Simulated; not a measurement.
# Th2Mg4, a composed functional: a self-consistent calculation at fixed positions

Program: an electronic-structure code (development build), plane waves with its own PAW datasets. The cell matches entry 2310956 of the Crystallography Open Database, at 1.035 times its volume per atom.

## Input

Lengths are in Å, energies in eV and positions fractional. Keys for the starting density, mixing and convergence are left out.

```yaml
crystal:
  lattice:
    - [0.0, 4.334611, 4.334611]
    - [4.334611, 0.0, 4.334611]
    - [4.334611, 4.334611, 0.0]
  atoms:
    - { symbol: Th, position: [0.0, 0.0, 0.0] }
    - { symbol: Th, position: [0.25, 0.25, 0.25] }
    - { symbol: Mg, position: [0.625, 0.625, 0.625] }
    - { symbol: Mg, position: [0.125, 0.625, 0.625] }
    - { symbol: Mg, position: [0.625, 0.625, 0.125] }
    - { symbol: Mg, position: [0.625, 0.125, 0.625] }
kpoints:
  mp_grid: { grid: [2, 2, 2], shift: [0, 0, 0] }
magnetization:
  spin_polarized: false
scf:
  occupations: { method: fermi_dirac }
hamiltonian:
  pseudopotentials: { kind: paw }
  xc: { preset: r2scan0, exx: 0.4 }
basis:
  ecutwfc: 500
```

## Result

The hybrid ran on the mesh above. Its free energy and density were then corrected to a 4×4×4 mesh, by adding the change that an r2SCAN run showed between the two meshes.

- Free energy: -34182.8468 eV per cell, -5697.1411 eV per atom (its zero depends on the PAW datasets)
- Valence electrons: 64
- k-points at the start of the run: 3
- Spin: not polarised

Electrons near each atom are the smooth valence density's integral over a sphere (radii in Å: Th 1.40, Mg 1.40). The spheres may overlap, only waves up to 11 Å⁻¹ are summed, and the values aren't ionic charges.

| Atom | Electrons |
|---|---|
| Th 1 | 8.35 |
| Th 2 | 8.35 |
| Mg 3 | 8.95 |
| Mg 4 | 8.95 |
| Mg 5 | 8.95 |
| Mg 6 | 8.95 |

Long-wave Fourier components of the smooth valence density, as its integral over the cell times exp(-iG·r), in electrons:

| h k l | d, Å | Re | Im |
|---|---|---|---|
| 0 0 1 | 5.005 | -4.56 | 4.56 |
| 0 1 0 | 5.005 | -4.56 | 4.56 |
| 1 0 0 | 5.005 | -4.56 | 4.56 |
| 1 1 1 | 5.005 | -4.56 | -4.56 |
| 0 1 -1 | 3.065 | 7.46 | 0.00 |
| 1 0 -1 | 3.065 | 7.46 | 0.00 |
| 1 1 2 | 3.065 | 7.46 | 0.00 |
| 1 -1 0 | 3.065 | 7.46 | 0.00 |
| 1 2 1 | 3.065 | 7.46 | 0.00 |
| 2 1 1 | 3.065 | 7.46 | 0.00 |
| 0 1 2 | 2.614 | 12.1 | 12.1 |
| 0 2 1 | 2.614 | 12.1 | 12.1 |
| 1 0 2 | 2.614 | 12.1 | 12.1 |
| 1 -1 1 | 2.614 | 12.1 | -12.1 |

This state isn't known to be the ground state.
